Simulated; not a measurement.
# Li2Ta2O6, PBE: a self-consistent calculation at fixed positions

Program: an electronic-structure code (development build), plane waves with its own PAW datasets. The cell is strained, with displaced atoms. It was generated, and needn't be a real material.

## Input

Lengths are in Å, energies in eV and positions fractional. Keys for the starting density, mixing and convergence are left out.

```yaml
crystal:
  lattice:
    - [2.605735, 4.502041, 0.016545]
    - [-2.625303, 4.513339, -0.000901]
    - [0.022074, -2.997076, 4.733651]
  atoms:
    - { symbol: Li, position: [0.291191, 0.282523, 0.854755] }
    - { symbol: Li, position: [0.777521, 0.783483, 0.336339] }
    - { symbol: Ta, position: [0.002082, 0.987619, 0.982806] }
    - { symbol: Ta, position: [0.499962, 0.500505, 0.511971] }
    - { symbol: O, position: [0.118619, 0.35879, 0.195966] }
    - { symbol: O, position: [0.737886, 0.107466, 0.201505] }
    - { symbol: O, position: [0.375012, 0.729004, 0.227545] }
    - { symbol: O, position: [0.21199, 0.866615, 0.71029] }
    - { symbol: O, position: [0.861881, 0.618832, 0.716908] }
    - { symbol: O, position: [0.62058, 0.217778, 0.705751] }
kpoints:
  mp_grid: { grid: [4, 4, 4], shift: [0.0, 0.5, 0.5] }
magnetization:
  spin_polarized: false
scf:
  occupations: { method: fermi_dirac }
  lower_state_search: "off"
hamiltonian:
  pseudopotentials: { kind: paw }
  xc: pbe
basis:
  ecutwfc: 420
```

## Result

- Free energy: -23690.3396 eV per cell, -2369.0340 eV per atom (its zero depends on the PAW datasets)
- Energy extrapolated to zero smearing: -23690.3396 eV per cell
- Valence electrons: 68
- k-points at the start of the run: 32
- Spin: not polarised

Electrons near each atom are the smooth valence density's integral over a sphere (radii in Å: Li 1.40, Ta 1.40, O 0.95). The spheres may overlap, only waves up to 11 Å⁻¹ are summed, and the values aren't ionic charges.

| Atom | Electrons |
|---|---|
| Li 1 | 3.07 |
| Li 2 | 3.13 |
| Ta 3 | 11.74 |
| Ta 4 | 11.59 |
| O 5 | 5.73 |
| O 6 | 5.74 |
| O 7 | 5.72 |
| O 8 | 5.81 |
| O 9 | 5.78 |
| O 10 | 5.78 |

Long-wave Fourier components of the smooth valence density, as its integral over the cell times exp(-iG·r), in electrons:

| h k l | d, Å | Re | Im |
|---|---|---|---|
| 0 0 1 | 4.739 | 0.48 | 1.54 |
| 0 1 0 | 4.314 | 0.82 | 0.87 |
| 1 0 0 | 4.313 | 0.40 | 0.41 |
| 1 1 -1 | 4.293 | -0.14 | -0.85 |
| 0 1 -1 | 3.829 | 15.8 | -3.62 |
| 1 1 0 | 3.813 | 16.1 | 3.86 |
| 1 0 -1 | 3.799 | 17.0 | -3.81 |
| 1 0 1 | 2.803 | 11.1 | -2.05 |
| 0 1 1 | 2.792 | 10.4 | -3.13 |
| 1 1 -2 | 2.786 | 9.09 | 2.72 |
| 1 -1 0 | 2.615 | 3.77 | 0.00 |
| 1 2 -1 | 2.611 | 3.39 | 0.08 |
| 2 1 -1 | 2.601 | 1.46 | -0.32 |
| 0 1 -2 | 2.413 | 1.13 | -2.28 |

This state isn't known to be the ground state.
